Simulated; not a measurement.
# Ca3V2O8, a composed functional: a self-consistent calculation at fixed positions

Program: an electronic-structure code (development build), plane waves with its own PAW datasets. The cell matches entry 9014364 of the Crystallography Open Database, at 1.008 times its volume per atom.

## Input

Lengths are in Å, energies in eV and positions fractional. Keys for the starting density, mixing and convergence are left out.

```yaml
crystal:
  lattice:
    - [0.0, 5.446915, 0.0]
    - [4.848349, -2.723457, 0.0]
    - [-1.63531, 2.723457, -6.319853]
  atoms:
    - { symbol: Ca, position: [0.0, 0.0, 0.0] }
    - { symbol: Ca, position: [0.7997, 0.1992, 0.5998] }
    - { symbol: Ca, position: [0.2003, 0.8008, 0.4002] }
    - { symbol: V, position: [0.5926, 0.4032, 0.218] }
    - { symbol: V, position: [0.4074, 0.5968, 0.782] }
    - { symbol: O, position: [0.734, 0.761, 0.293] }
    - { symbol: O, position: [0.266, 0.239, 0.707] }
    - { symbol: O, position: [0.674, 0.306, 0.958] }
    - { symbol: O, position: [0.326, 0.694, 0.042] }
    - { symbol: O, position: [0.7867, 0.7296, 0.6942] }
    - { symbol: O, position: [0.7513, 0.2704, 0.3058] }
    - { symbol: O, position: [0.2133, 0.2704, 0.3058] }
    - { symbol: O, position: [0.2487, 0.7296, 0.6942] }
kpoints:
  mp_grid: { grid: [4, 4, 3], shift: [0.5, 0.0, 0.0] }
magnetization:
  spin_polarized: false
scf:
  occupations: { method: fermi_dirac }
  lower_state_search: "off"
hamiltonian:
  pseudopotentials: { kind: paw }
  xc:
    exchange: { pbe: { weight: 1.0, kappa: 0.635, mu: 0.1767 } }
    correlation: lda
basis:
  ecutwfc: 420
```

## Result

- Free energy: -15907.3563 eV per cell, -1223.6428 eV per atom (its zero depends on the PAW datasets)
- Energy extrapolated to zero smearing: -15907.3563 eV per cell
- Valence electrons: 104
- k-points at the start of the run: 24
- Spin: not polarised

Electrons near each atom are the smooth valence density's integral over a sphere (radii in Å: Ca 1.40, V 1.40, O 0.95). The spheres may overlap, only waves up to 11 Å⁻¹ are summed, and the values aren't ionic charges.

| Atom | Electrons |
|---|---|
| Ca 1 | 8.42 |
| Ca 2 | 8.46 |
| Ca 3 | 8.46 |
| V 4 | 14.98 |
| V 5 | 14.98 |
| O 6 | 5.77 |
| O 7 | 5.77 |
| O 8 | 5.78 |
| O 9 | 5.78 |
| O 10 | 5.73 |
| O 11 | 5.73 |
| O 12 | 5.73 |
| O 13 | 5.73 |

Long-wave Fourier components of the smooth valence density, as its integral over the cell times exp(-iG·r), in electrons:

| h k l | d, Å | Re | Im |
|---|---|---|---|
| 0 0 1 | 6.320 | -0.53 | 0.00 |
| 0 1 0 | 4.694 | -10.7 | 0.00 |
| 1 -1 1 | 4.608 | -8.72 | 0.00 |
| 1 0 0 | 4.608 | -8.72 | 0.00 |
| 0 1 -1 | 4.322 | 7.78 | 0.00 |
| 1 0 1 | 4.243 | 5.73 | 0.00 |
| 1 -1 0 | 4.243 | 5.73 | 0.00 |
| 0 1 1 | 3.384 | -11.9 | 0.00 |
| 1 -1 2 | 3.357 | -14.6 | 0.00 |
| 1 0 -1 | 3.357 | -14.6 | 0.00 |
| 0 0 2 | 3.160 | -20.4 | 0.00 |
| 0 1 -2 | 2.991 | 20.1 | 0.00 |
| 1 -1 -1 | 2.961 | 19.4 | 0.00 |
| 1 0 2 | 2.961 | 19.4 | 0.00 |

This state isn't known to be the ground state.
